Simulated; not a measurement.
# F4Ni, HSE06: a self-consistent calculation at fixed positions

Program: an electronic-structure code (development build), plane waves with its own PAW datasets. The cell is a crystal's, with a point defect. It was generated, and needn't be a real material.

## Input

Lengths are in Å, energies in eV and positions fractional. Keys for the starting density, mixing and convergence are left out.

```yaml
crystal:
  lattice:
    - [4.701421, -0.013676, 0.022159]
    - [-0.013676, 4.708635, -0.00052]
    - [0.014696, -0.000345, 3.09631]
  atoms:
    - { symbol: F, position: [0.302902, 0.318019, 0.967951] }
    - { symbol: F, position: [0.219618, 0.786811, 0.49898] }
    - { symbol: F, position: [0.665738, 0.682837, 0.026689] }
    - { symbol: F, position: [0.828238, 0.21326, 0.47557] }
    - { symbol: Ni, position: [0.018898, 0.988511, 0.964409] }
kpoints:
  mp_grid: { grid: [2, 2, 4], shift: [0, 0, 0] }
magnetization:
  spin_polarized: false
scf:
  occupations: { method: gaussian, width: 0.0823 }
hamiltonian:
  pseudopotentials: { kind: paw }
  xc: hse06
basis:
  ecutwfc: 420
```

## Result

The hybrid ran on the mesh above. Its free energy and density were then corrected to a 4×4×6 mesh, by adding the change that a PBE run showed between the two meshes.

- Free energy: -9061.8691 eV per cell, -1812.3738 eV per atom (its zero depends on the PAW datasets)
- Valence electrons: 46
- k-points at the start of the run: 12
- Spin: not polarised

Electrons near each atom are the smooth valence density's integral over a sphere (radii in Å: F 0.96, Ni 1.38). The spheres may overlap, only waves up to 11 Å⁻¹ are summed, and the values aren't ionic charges.

| Atom | Electrons |
|---|---|
| F 1 | 6.51 |
| F 2 | 6.55 |
| F 3 | 6.50 |
| F 4 | 6.54 |
| Ni 5 | 17.09 |

Long-wave Fourier components of the smooth valence density, as the integral over the cell of the density times exp(-iG·r), in electrons:

| h k l | d, Å | Re | Im |
|---|---|---|---|
| 0 1 0 | 4.709 | 12.9 | 1.11 |
| 1 0 0 | 4.701 | 14.1 | -2.95 |
| 1 -1 0 | 3.337 | 15.5 | -0.07 |
| 1 1 0 | 3.317 | 17.2 | -3.06 |
| 0 0 1 | 3.096 | 12.9 | 2.31 |
| 1 0 1 | 2.597 | 7.31 | 1.21 |
| 0 1 -1 | 2.587 | 5.03 | -1.63 |
| 0 1 1 | 2.587 | 6.51 | 3.30 |
| 1 0 -1 | 2.575 | 2.08 | -3.64 |
| 0 2 0 | 2.354 | -2.73 | 1.73 |
| 2 0 0 | 2.351 | -1.31 | -1.90 |
| 1 -1 1 | 2.277 | 27.9 | 0.84 |
| 1 1 1 | 2.271 | -4.61 | 1.87 |
| 1 -1 -1 | 2.262 | 25.9 | -5.47 |

This state isn't known to be the ground state. Spin polarisation was switched off, and a magnetic state may lie much lower.
